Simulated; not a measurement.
# Os4As, PBE: a self-consistent calculation at fixed positions

Program: an electronic-structure code (development build), plane waves with its own PAW datasets. The system is an isolated atom, molecule or cluster in a periodic box.

## Input

Lengths are in Å, energies in eV and positions fractional. Keys for the starting density, mixing and convergence are left out.

```yaml
crystal:
  lattice:
    - [13.662293, 0.0, 0.0]
    - [0.0, 12.375014, 0.0]
    - [0.0, 0.0, 13.455519]
  atoms:
    - { symbol: Os, position: [0.582872764, 0.411775534, 0.378709145], spin: 2 }
    - { symbol: Os, position: [0.372977523, 0.515924883, 0.395977815], spin: 2 }
    - { symbol: Os, position: [0.409372361, 0.55758761, 0.621290855], spin: 2 }
    - { symbol: Os, position: [0.627022477, 0.45392973, 0.594094898], spin: 2 }
    - { symbol: As, position: [0.539457715, 0.588224466, 0.469863295] }
kpoints:
  mp_grid: { grid: [1, 1, 1], shift: [0.0, 0.0, 0.0] }
magnetization:
  spin_polarized: true
scf:
  occupations: { method: cold, width: 0.0152 }
hamiltonian:
  pseudopotentials: { kind: paw }
  xc: pbe
basis:
  ecutwfc: 420
```

## Result

- Free energy: -50369.7409 eV per cell, -10073.9482 eV per atom (its zero depends on the PAW datasets)
- Energy extrapolated to zero smearing: -50369.7409 eV per cell
- Valence electrons: 79
- k-points at the start of the run: 1
- Spin: collinear
- Total spin moment of the cell: about 11.0 μB

Electrons near each atom are the smooth valence density's integral over a sphere (radii in Å: Os 1.40, As 1.40). The spheres may overlap, only waves up to 11 Å⁻¹ are summed, and the values aren't ionic charges. The spin moments are the program's own, from other spheres that don't overlap.

| Atom | Electrons | Spin moment, μB |
|---|---|---|
| Os 1 | 14.27 | 1.96 |
| Os 2 | 14.24 | 2.11 |
| Os 3 | 14.19 | 2.38 |
| Os 4 | 14.24 | 2.11 |
| As 5 | 13.92 | -0.17 |

Long-wave Fourier components of the smooth valence density, as its integral over the cell times exp(-iG·r), in electrons:

| h k l | d, Å | Re | Im |
|---|---|---|---|
| 1 0 0 | 13.662 | -62.4 | 2.96 |
| 0 0 1 | 13.456 | -62.0 | -3.53 |
| 0 1 0 | 12.375 | -69.9 | 2.17 |
| 1 0 1 | 9.587 | 48.2 | 0.01 |
| 1 0 -1 | 9.587 | 50.4 | -6.80 |
| 1 1 0 | 9.172 | 63.9 | -4.34 |
| 1 -1 0 | 9.172 | 45.9 | 1.56 |
| 0 1 1 | 9.108 | 50.5 | -0.62 |
| 0 1 -1 | 9.108 | 59.2 | -5.59 |
| 1 1 1 | 7.579 | -43.7 | 3.97 |
| 1 1 -1 | 7.579 | -55.4 | 7.50 |
| 1 -1 1 | 7.579 | -39.0 | -4.64 |
| 1 -1 -1 | 7.579 | -35.0 | 1.43 |
| 2 0 0 | 6.831 | 24.6 | -5.87 |

This state isn't known to be the ground state.
